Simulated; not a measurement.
# CeSi2Cr2C, a composed functional: a self-consistent calculation at fixed positions

Program: an electronic-structure code (development build), plane waves with its own PAW datasets. The cell is strained, with displaced atoms. It was generated, and needn't be a real material.

## Input

Lengths are in Å, energies in eV and positions fractional. Keys for the starting density, mixing and convergence are left out.

```yaml
crystal:
  lattice:
    - [3.954324, -0.04227, -0.040723]
    - [-0.04227, 3.976637, -0.019291]
    - [-0.053638, -0.025408, 5.249152]
  atoms:
    - { symbol: Ce, position: [0.986194, 0.006978, 0.006006] }
    - { symbol: Si, position: [0.499711, 0.495778, 0.237611] }
    - { symbol: Si, position: [0.50473, 0.513627, 0.781308] }
    - { symbol: Cr, position: [0.019818, 0.490146, 0.506582] }
    - { symbol: Cr, position: [0.495576, 0.001292, 0.503751] }
    - { symbol: C, position: [0.003212, 0.010751, 0.509927] }
kpoints:
  mp_grid: { grid: [5, 5, 4], shift: [0.0, 0.5, 0.0] }
magnetization:
  spin_polarized: false
scf:
  occupations: { method: cold, width: 0.0114 }
  lower_state_search: "off"
hamiltonian:
  pseudopotentials: { kind: paw }
  xc:
    exchange: { pbe: { weight: 1.0, kappa: 0.755, mu: 0.2794 } }
    correlation: { pbe: { weight: 1.0, beta: 0.069 } }
basis:
  ecutwfc: 420
```

## Result

- Free energy: -14968.3475 eV per cell, -2494.7246 eV per atom (its zero depends on the PAW datasets)
- Energy extrapolated to zero smearing: -14968.3474 eV per cell
- Valence electrons: 52
- k-points at the start of the run: 51
- Spin: not polarised

Electrons near each atom are the smooth valence density's integral over a sphere (radii in Å: Ce 1.40, Si 1.40, Cr 1.40, C 1.06). The spheres may overlap, only waves up to 11 Å⁻¹ are summed, and the values aren't ionic charges.

| Atom | Electrons |
|---|---|
| Ce 1 | 9.46 |
| Si 2 | 3.80 |
| Si 3 | 3.77 |
| Cr 4 | 14.19 |
| Cr 5 | 14.17 |
| C 6 | 3.99 |

Long-wave Fourier components of the smooth valence density, as its integral over the cell times exp(-iG·r), in electrons:

| h k l | d, Å | Re | Im |
|---|---|---|---|
| 0 0 1 | 5.248 | -18.3 | 0.63 |
| 0 1 0 | 3.976 | 5.78 | -1.16 |
| 1 0 0 | 3.953 | 5.63 | -1.10 |
| 1 0 -1 | 3.189 | 2.23 | 1.86 |
| 0 1 -1 | 3.184 | 2.30 | 0.85 |
| 0 1 1 | 3.154 | 2.01 | 0.48 |
| 1 0 1 | 3.127 | 2.19 | 2.15 |
| 1 -1 0 | 2.834 | -9.84 | 2.06 |
| 1 1 0 | 2.774 | -10.0 | 0.27 |
| 0 0 2 | 2.624 | 21.1 | -1.44 |
| 1 -1 -1 | 2.502 | 17.7 | -0.40 |
| 1 -1 1 | 2.486 | 17.3 | -1.46 |
| 1 1 -1 | 2.474 | 17.4 | 0.48 |
| 1 1 1 | 2.431 | 17.2 | -0.59 |

This state isn't known to be the ground state.
